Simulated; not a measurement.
# Na4Cl4, r2SCAN: a self-consistent calculation at fixed positions

Program: an electronic-structure code (development build), plane waves with its own PAW datasets. The cell is a known structure type with other elements put in, at an estimated volume. It was generated, and needn't be a real material.

## Input

Lengths are in Å, energies in eV and positions fractional. Keys for the starting density, mixing and convergence are left out.

```yaml
crystal:
  lattice:
    - [6.356649, 0.0, 0.0]
    - [7.2e-05, 6.372649, 0.0]
    - [-0.000835, -0.001598, 6.545147]
  atoms:
    - { symbol: Na, position: [0.25296, 0.25017, 0.25282] }
    - { symbol: Na, position: [0.74702, 0.75017, 0.24717] }
    - { symbol: Na, position: [0.24701, 0.74982, 0.75281] }
    - { symbol: Na, position: [0.75296, 0.24982, 0.7472] }
    - { symbol: Cl, position: [0.50038, 0.49769, 0.99825] }
    - { symbol: Cl, position: [0.49965, 0.99769, 0.50174] }
    - { symbol: Cl, position: [0.99964, 0.50233, 0.49826] }
    - { symbol: Cl, position: [0.00039, 0.00233, 0.00175] }
kpoints:
  mp_grid: { grid: [3, 3, 3], shift: [0.5, 0.0, 0.0] }
magnetization:
  spin_polarized: false
scf:
  occupations: { method: fermi_dirac }
  lower_state_search: "off"
hamiltonian:
  pseudopotentials: { kind: paw }
  xc: r2scan
basis:
  ecutwfc: 500
```

## Result

- Free energy: -10304.2330 eV per cell, -1288.0291 eV per atom (its zero depends on the PAW datasets)
- Energy extrapolated to zero smearing: -10304.2330 eV per cell
- Valence electrons: 64
- k-points at the start of the run: 14
- Spin: not polarised

Electrons near each atom are the smooth valence density's integral over a sphere (radii in Å: Na 1.40, Cl 1.28). The spheres may overlap, only waves up to 11 Å⁻¹ are summed, and the values aren't ionic charges.

| Atom | Electrons |
|---|---|
| Na 1 | 8.20 |
| Na 2 | 8.20 |
| Na 3 | 8.20 |
| Na 4 | 8.20 |
| Cl 5 | 6.23 |
| Cl 6 | 6.23 |
| Cl 7 | 6.23 |
| Cl 8 | 6.23 |

Long-wave Fourier components of the smooth valence density, as its integral over the cell times exp(-iG·r), in electrons:

| h k l | d, Å | Re | Im |
|---|---|---|---|
| 0 1 -1 | 4.566 | 0.00 | 0.22 |
| 0 1 1 | 4.565 | 0.00 | 0.22 |
| 1 0 -1 | 4.560 | 0.00 | -0.32 |
| 1 0 1 | 4.560 | 0.00 | 0.33 |
| 1 1 -1 | 3.709 | 18.5 | -28.5 |
| 1 -1 1 | 3.708 | 18.4 | -28.5 |
| 1 -1 -1 | 3.708 | 18.4 | 28.5 |
| 1 1 1 | 3.708 | 18.4 | 28.5 |
| 0 0 2 | 3.273 | -11.6 | 0.00 |
| 0 2 0 | 3.186 | -11.9 | 0.00 |
| 2 0 0 | 3.178 | -11.9 | -0.01 |
| 0 1 -2 | 2.911 | 0.00 | 0.29 |
| 0 1 2 | 2.911 | 0.00 | -0.29 |
| 1 0 -2 | 2.910 | -0.93 | 0.00 |

This state isn't known to be the ground state.
